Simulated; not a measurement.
# Sn3Au3Mg3, a composed functional: a self-consistent calculation at fixed positions

Program: an electronic-structure code (development build), plane waves with its own PAW datasets. The cell is a slab in vacuum. It was generated, and needn't be a real material.

## Input

Lengths are in Å, energies in eV and positions fractional. Keys for the starting density, mixing and convergence are left out.

```yaml
crystal:
  lattice:
    - [4.545483, 0.0, 0.0]
    - [2.257456, -3.923577, 0.0]
    - [0.0, 0.0, 26.29756931]
  atoms:
    - { symbol: Sn, position: [0.072553, 0.102087, 0.32322379] }
    - { symbol: Sn, position: [0.412053, 0.418404, 0.46243093] }
    - { symbol: Sn, position: [0.748288, 0.772194, 0.60402294] }
    - { symbol: Au, position: [0.444725, 0.412573, 0.35878453] }
    - { symbol: Au, position: [0.779925, 0.728065, 0.49963375] }
    - { symbol: Au, position: [0.094634, 0.028919, 0.64379504] }
    - { symbol: Mg, position: [0.752553, 0.738037, 0.39425711] }
    - { symbol: Mg, position: [0.077684, 0.090808, 0.52813832] }
    - { symbol: Mg, position: [0.454509, 0.391366, 0.67677621] }
kpoints:
  mp_grid: { grid: [5, 5, 1], shift: [0.5, 0.0, 0.0] }
magnetization:
  spin_polarized: false
scf:
  occupations: { method: gaussian, width: 0.038 }
  lower_state_search: "off"
hamiltonian:
  pseudopotentials: { kind: paw }
  xc: { exchange: { slater: 0.3, rpw86: 0.7 }, correlation: lyp }
efield:
  axis: 3
  dipole_correction: true
basis:
  ecutwfc: 420
```

## Result

- Free energy: -62981.4250 eV per cell, -6997.9361 eV per atom (its zero depends on the PAW datasets)
- Energy extrapolated to zero smearing: -62981.4228 eV per cell
- Valence electrons: 129
- k-points at the start of the run: 13
- Spin: not polarised

Electrons near each atom are the smooth valence density's integral over a sphere (radii in Å: Sn 1.40, Au 1.40, Mg 1.40). The spheres may overlap, only waves up to 11 Å⁻¹ are summed, and the values aren't ionic charges.

| Atom | Electrons |
|---|---|
| Sn 1 | 12.22 |
| Sn 2 | 12.39 |
| Sn 3 | 12.34 |
| Au 4 | 17.99 |
| Au 5 | 18.07 |
| Au 6 | 17.95 |
| Mg 7 | 9.02 |
| Mg 8 | 9.02 |
| Mg 9 | 8.90 |

Long-wave Fourier components of the smooth valence density, as its integral over the cell times exp(-iG·r), in electrons:

| h k l | d, Å | Re | Im |
|---|---|---|---|
| 0 0 1 | 26.298 | -95.1 | -2.58 |
| 0 0 2 | 13.149 | 23.3 | 2.37 |
| 0 0 3 | 8.766 | 27.0 | -0.47 |
| 0 0 4 | 6.574 | -24.0 | 0.21 |
| 0 0 5 | 5.260 | -13.5 | -2.53 |
| 0 0 6 | 4.383 | 43.5 | 4.78 |
| 1 0 0 | 3.940 | 0.99 | 3.54 |
| 1 1 0 | 3.927 | 4.73 | 2.12 |
| 0 1 0 | 3.924 | 0.50 | 1.85 |
| 1 0 1 | 3.896 | -1.87 | -0.42 |
| 1 0 -1 | 3.896 | 0.34 | -16.4 |
| 1 1 1 | 3.884 | 8.77 | -3.28 |
| 1 1 -1 | 3.884 | -1.11 | -2.36 |
| 0 1 1 | 3.881 | -4.62 | 4.19 |

This state isn't known to be the ground state.
